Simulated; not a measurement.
# S2O8Mn, r2SCAN: a self-consistent calculation at fixed positions

Program: an electronic-structure code (development build), plane waves with its own PAW datasets. The cell is a crystal's, with a point defect. It was generated, and needn't be a real material.

## Input

Lengths are in Å, energies in eV and positions fractional. Keys for the starting density, mixing and convergence are left out.

```yaml
crystal:
  lattice:
    - [2.652631, 4.030868, -0.045797]
    - [2.662303, -4.0372, 0.021485]
    - [0.031609, 0.057264, -6.910029]
  atoms:
    - { symbol: S, position: [0.336898, 0.651096, 0.744668] }
    - { symbol: S, position: [0.633323, 0.328541, 0.2589] }
    - { symbol: O, position: [0.243893, 0.738489, 0.942851] }
    - { symbol: O, position: [0.751346, 0.224195, 0.441859] }
    - { symbol: O, position: [0.7583, 0.221991, 0.06257] }
    - { symbol: O, position: [0.244634, 0.751107, 0.536826] }
    - { symbol: Mn, position: [0.996494, 0.987277, 0.502824] }
    - { symbol: O, position: [0.715957, 0.764999, 0.747039] }
    - { symbol: O, position: [0.277246, 0.213491, 0.25906] }
    - { symbol: O, position: [0.751936, 0.687113, 0.245936] }
    - { symbol: O, position: [0.221757, 0.283837, 0.756018] }
kpoints:
  mp_grid: { grid: [4, 4, 3], shift: [0.0, 0.5, 0.5] }
magnetization:
  spin_polarized: false
scf:
  occupations: { method: fermi_dirac }
  lower_state_search: "off"
hamiltonian:
  pseudopotentials: { kind: paw }
  xc: r2scan
total_charge: -2
basis:
  ecutwfc: 500
```

## Result

- Free energy: -10245.0832 eV per cell, -931.3712 eV per atom (its zero depends on the PAW datasets)
- Energy extrapolated to zero smearing: -10244.9712 eV per cell
- Valence electrons: 77
- k-points at the start of the run: 24
- Spin: not polarised

Electrons near each atom are the smooth valence density's integral over a sphere (radii in Å: S 1.32, O 0.95, Mn 1.40). The spheres may overlap, only waves up to 11 Å⁻¹ are summed, and the values aren't ionic charges.

| Atom | Electrons |
|---|---|
| S 1 | 7.79 |
| S 2 | 8.20 |
| O 3 | 5.79 |
| O 4 | 5.89 |
| O 5 | 5.71 |
| O 6 | 5.79 |
| Mn 7 | 14.56 |
| O 8 | 5.71 |
| O 9 | 5.82 |
| O 10 | 5.79 |
| O 11 | 5.74 |

Long-wave Fourier components of the smooth valence density, as its integral over the cell times exp(-iG·r), in electrons:

| h k l | d, Å | Re | Im |
|---|---|---|---|
| 0 0 1 | 6.909 | -14.3 | -0.66 |
| 0 1 0 | 4.443 | 8.41 | 0.65 |
| 1 0 0 | 4.433 | 7.66 | 0.01 |
| 1 -1 0 | 4.034 | 8.21 | 0.73 |
| 1 0 1 | 3.760 | 0.56 | 1.25 |
| 0 1 -1 | 3.740 | 0.22 | -0.23 |
| 0 1 1 | 3.735 | -23.8 | -1.56 |
| 1 0 -1 | 3.703 | -22.5 | -1.24 |
| 1 -1 1 | 3.509 | -22.6 | 2.37 |
| 1 -1 -1 | 3.458 | 0.62 | 0.43 |
| 0 0 2 | 3.454 | 1.47 | 1.01 |
| 1 0 2 | 2.747 | 15.3 | -0.97 |
| 0 1 -2 | 2.729 | 13.4 | 2.47 |
| 0 1 2 | 2.725 | 14.1 | 1.33 |

This state isn't known to be the ground state.
